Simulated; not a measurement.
# Ca4Au4Pb2, a composed functional: a self-consistent calculation at fixed positions

Program: an electronic-structure code (development build), plane waves with its own PAW datasets. The cell is strained, with displaced atoms. It was generated, and needn't be a real material.

## Input

Lengths are in Å, energies in eV and positions fractional. Keys for the starting density, mixing and convergence are left out.

```yaml
crystal:
  lattice:
    - [8.10518, -0.009823, -0.057597]
    - [-0.009823, 8.121101, -0.066392]
    - [-0.027411, -0.031597, 3.851557]
  atoms:
    - { symbol: Ca, position: [0.155887, 0.659225, 0.522151] }
    - { symbol: Ca, position: [0.324005, 0.18221, 0.523344] }
    - { symbol: Ca, position: [0.81673, 0.343743, 0.480104] }
    - { symbol: Ca, position: [0.637988, 0.842942, 0.430463] }
    - { symbol: Au, position: [0.625682, 0.107488, 0.015354] }
    - { symbol: Au, position: [0.897889, 0.61653, 0.980931] }
    - { symbol: Au, position: [0.383755, 0.87195, 0.027017] }
    - { symbol: Au, position: [0.102639, 0.39849, 0.976897] }
    - { symbol: Pb, position: [0.033145, 0.004986, 0.994189] }
    - { symbol: Pb, position: [0.488414, 0.502279, 0.01666] }
kpoints:
  mp_grid: { grid: [3, 3, 5], shift: [0.0, 0.5, 0.0] }
magnetization:
  spin_polarized: false
scf:
  occupations: { method: gaussian, width: 0.2452 }
  lower_state_search: "off"
hamiltonian:
  pseudopotentials: { kind: paw }
  xc:
    exchange: { pbe: { weight: 1.0, kappa: 1.05, mu: 0.2701 } }
    correlation: lda
basis:
  ecutwfc: 420
```

## Result

- Free energy: -84941.9369 eV per cell, -8494.1937 eV per atom (its zero depends on the PAW datasets)
- Energy extrapolated to zero smearing: -84941.8291 eV per cell
- Valence electrons: 144
- k-points at the start of the run: 23
- Spin: not polarised

Electrons near each atom are the smooth valence density's integral over a sphere (radii in Å: Ca 1.40, Au 1.40, Pb 1.40). The spheres may overlap, only waves up to 11 Å⁻¹ are summed, and the values aren't ionic charges.

| Atom | Electrons |
|---|---|
| Ca 1 | 8.56 |
| Ca 2 | 8.45 |
| Ca 3 | 8.48 |
| Ca 4 | 8.61 |
| Au 5 | 17.96 |
| Au 6 | 18.07 |
| Au 7 | 18.00 |
| Au 8 | 18.09 |
| Pb 9 | 12.06 |
| Pb 10 | 12.08 |

Long-wave Fourier components of the smooth valence density, as its integral over the cell times exp(-iG·r), in electrons:

| h k l | d, Å | Re | Im |
|---|---|---|---|
| 0 1 0 | 8.120 | -2.49 | 2.19 |
| 1 0 0 | 8.104 | 1.26 | -3.26 |
| 1 -1 0 | 5.744 | -26.8 | 1.71 |
| 1 1 0 | 5.729 | -21.3 | -0.58 |
| 0 2 0 | 4.060 | 15.0 | 0.16 |
| 2 0 0 | 4.052 | 15.6 | -5.22 |
| 0 0 1 | 3.851 | 48.6 | -2.45 |
| 1 -2 0 | 3.634 | -11.6 | 4.39 |
| 2 -1 0 | 3.630 | 11.7 | -11.7 |
| 1 2 0 | 3.626 | 18.5 | -3.73 |
| 2 1 0 | 3.622 | -19.8 | -0.59 |
| 0 1 -1 | 3.502 | -2.41 | 8.08 |
| 1 0 -1 | 3.498 | -1.64 | -9.20 |
| 1 0 1 | 3.459 | 6.23 | 7.03 |

This state isn't known to be the ground state.
